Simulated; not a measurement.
# Cu4Ge2O8, PBE: a self-consistent calculation at fixed positions

Program: an electronic-structure code (development build), plane waves with its own PAW datasets. The cell matches entry 1524532 of the Crystallography Open Database, at 0.969 times its volume per atom.

## Input

Lengths are in Å, energies in eV and positions fractional. Keys for the starting density, mixing and convergence are left out.

```yaml
crystal:
  lattice:
    - [-2.76759176, 2.76759176, 4.64894056]
    - [2.76759176, -2.76759176, 4.64894056]
    - [2.76759176, 2.76759176, -4.64894056]
  atoms:
    - { symbol: Cu, position: [0.875, 0.625, 0.25], spin: 1.0 }
    - { symbol: Cu, position: [0.375, 0.625, 0.25], spin: 1.0 }
    - { symbol: Cu, position: [0.375, 0.625, 0.75], spin: -1.0 }
    - { symbol: Cu, position: [0.375, 0.125, 0.75], spin: -1.0 }
    - { symbol: Ge, position: [0.0, 0.0, 0.0] }
    - { symbol: Ge, position: [0.75, 0.25, 0.5] }
    - { symbol: O, position: [0.6, 0.359, 0.241] }
    - { symbol: O, position: [0.109, 0.368, 0.259] }
    - { symbol: O, position: [0.118, 0.359, 0.759] }
    - { symbol: O, position: [0.109, 0.85, 0.741] }
    - { symbol: O, position: [0.15, 0.891, 0.259] }
    - { symbol: O, position: [0.641, 0.4, 0.759] }
    - { symbol: O, position: [0.632, 0.891, 0.741] }
    - { symbol: O, position: [0.641, 0.882, 0.241] }
kpoints:
  mp_grid: { grid: [4, 4, 5], shift: [0.5, 0.5, 0.0] }
magnetization:
  spin_polarized: true
scf:
  occupations: { method: fermi_dirac }
hamiltonian:
  pseudopotentials: { kind: paw }
  xc: pbe
basis:
  ecutwfc: 420
```

## Result

- Free energy: -39622.8034 eV per cell, -2830.2002 eV per atom (its zero depends on the PAW datasets)
- Energy extrapolated to zero smearing: -39622.7707 eV per cell
- Valence electrons: 152
- k-points at the start of the run: 40
- Spin: collinear
- Total spin moment of the cell: about 0.0 μB

Electrons near each atom are the smooth valence density's integral over a sphere (radii in Å: Cu 1.40, Ge 1.40, O 0.95). The spheres may overlap, only waves up to 11 Å⁻¹ are summed, and the values aren't ionic charges. The spin moments are the program's own, from other spheres that don't overlap.

| Atom | Electrons | Spin moment, μB |
|---|---|---|
| Cu 1 | 19.25 | 0.58 |
| Cu 2 | 19.25 | 0.58 |
| Cu 3 | 19.25 | -0.58 |
| Cu 4 | 19.25 | -0.58 |
| Ge 5 | 15.01 | 0.00 |
| Ge 6 | 15.01 | 0.00 |
| O 7 | 5.78 | 0.01 |
| O 8 | 5.78 | 0.01 |
| O 9 | 5.78 | -0.01 |
| O 10 | 5.78 | -0.01 |
| O 11 | 5.78 | 0.01 |
| O 12 | 5.78 | -0.01 |
| O 13 | 5.78 | -0.01 |
| O 14 | 5.78 | 0.01 |

Long-wave Fourier components of the smooth valence density, as its integral over the cell times exp(-iG·r), in electrons:

| h k l | d, Å | Re | Im |
|---|---|---|---|
| 0 1 0 | 4.756 | -11.5 | 11.5 |
| 0 1 -1 | 4.756 | -11.5 | -11.5 |
| 1 0 0 | 4.756 | -11.5 | -11.5 |
| 1 0 -1 | 4.756 | -11.5 | 11.5 |
| 0 2 -1 | 2.994 | 18.4 | 0.00 |
| 1 1 0 | 2.994 | 18.4 | 0.00 |
| 1 1 -2 | 2.994 | 18.4 | 0.00 |
| 2 0 -1 | 2.994 | 18.4 | 0.00 |
| 1 -1 1 | 2.768 | 18.2 | 0.00 |
| 1 -1 -1 | 2.768 | 18.2 | 0.00 |
| 1 2 -2 | 2.704 | 32.5 | -32.5 |
| 1 2 -1 | 2.704 | 32.5 | 32.5 |
| 2 1 -2 | 2.704 | 32.5 | 32.5 |
| 2 1 -1 | 2.704 | 32.5 | -32.5 |

This state isn't known to be the ground state.
